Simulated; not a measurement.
# LuS, PBE: a self-consistent calculation at fixed positions

Program: an electronic-structure code (development build), plane waves with its own PAW datasets. The cell is a known structure type with other elements put in, at an estimated volume. It was generated, and needn't be a real material.

## Input

Lengths are in Å, energies in eV and positions fractional. Keys for the starting density, mixing and convergence are left out.

```yaml
crystal:
  lattice:
    - [0.0, 2.764089, 2.764089]
    - [2.764089, 0.0, 2.764089]
    - [2.764089, 2.764089, 0.0]
  atoms:
    - { symbol: Lu, position: [0.5, 0.5, 0.5] }
    - { symbol: S, position: [0.0, 0.0, 0.0] }
kpoints:
  mp_grid: { grid: [6, 6, 6], shift: [0.0, 0.0, 0.0] }
magnetization:
  spin_polarized: false
scf:
  occupations: { method: fermi_dirac }
  lower_state_search: "off"
hamiltonian:
  pseudopotentials: { kind: paw }
  xc: pbe
basis:
  ecutwfc: 420
```

## Result

- Free energy: -15638.0766 eV per cell, -7819.0383 eV per atom (its zero depends on the PAW datasets)
- Energy extrapolated to zero smearing: -15638.0675 eV per cell
- Valence electrons: 31
- k-points at the start of the run: 16
- Spin: not polarised

Electrons near each atom are the smooth valence density's integral over a sphere (radii in Å: Lu 1.40, S 1.32). The spheres may overlap, only waves up to 11 Å⁻¹ are summed, and the values aren't ionic charges.

| Atom | Electrons |
|---|---|
| Lu 1 | 22.89 |
| S 2 | 5.47 |

Long-wave Fourier components of the smooth valence density, as its integral over the cell times exp(-iG·r), in electrons:

| h k l | d, Å | Re | Im |
|---|---|---|---|
| 0 0 1 | 3.192 | -14.8 | 0.00 |
| 0 1 0 | 3.192 | -14.8 | 0.00 |
| 1 0 0 | 3.192 | -14.8 | 0.00 |
| 1 1 1 | 3.192 | -14.8 | 0.00 |
| 0 1 1 | 2.764 | 18.6 | 0.00 |
| 1 0 1 | 2.764 | 18.6 | 0.00 |
| 1 1 0 | 2.764 | 18.6 | 0.00 |
| 0 1 -1 | 1.954 | 13.0 | 0.00 |
| 1 0 -1 | 1.954 | 13.0 | 0.00 |
| 1 1 2 | 1.954 | 13.0 | 0.00 |
| 1 -1 0 | 1.954 | 13.0 | 0.00 |
| 1 2 1 | 1.954 | 13.0 | 0.00 |
| 2 1 1 | 1.954 | 13.0 | 0.00 |
| 0 1 2 | 1.667 | -9.93 | 0.00 |

This state isn't known to be the ground state.
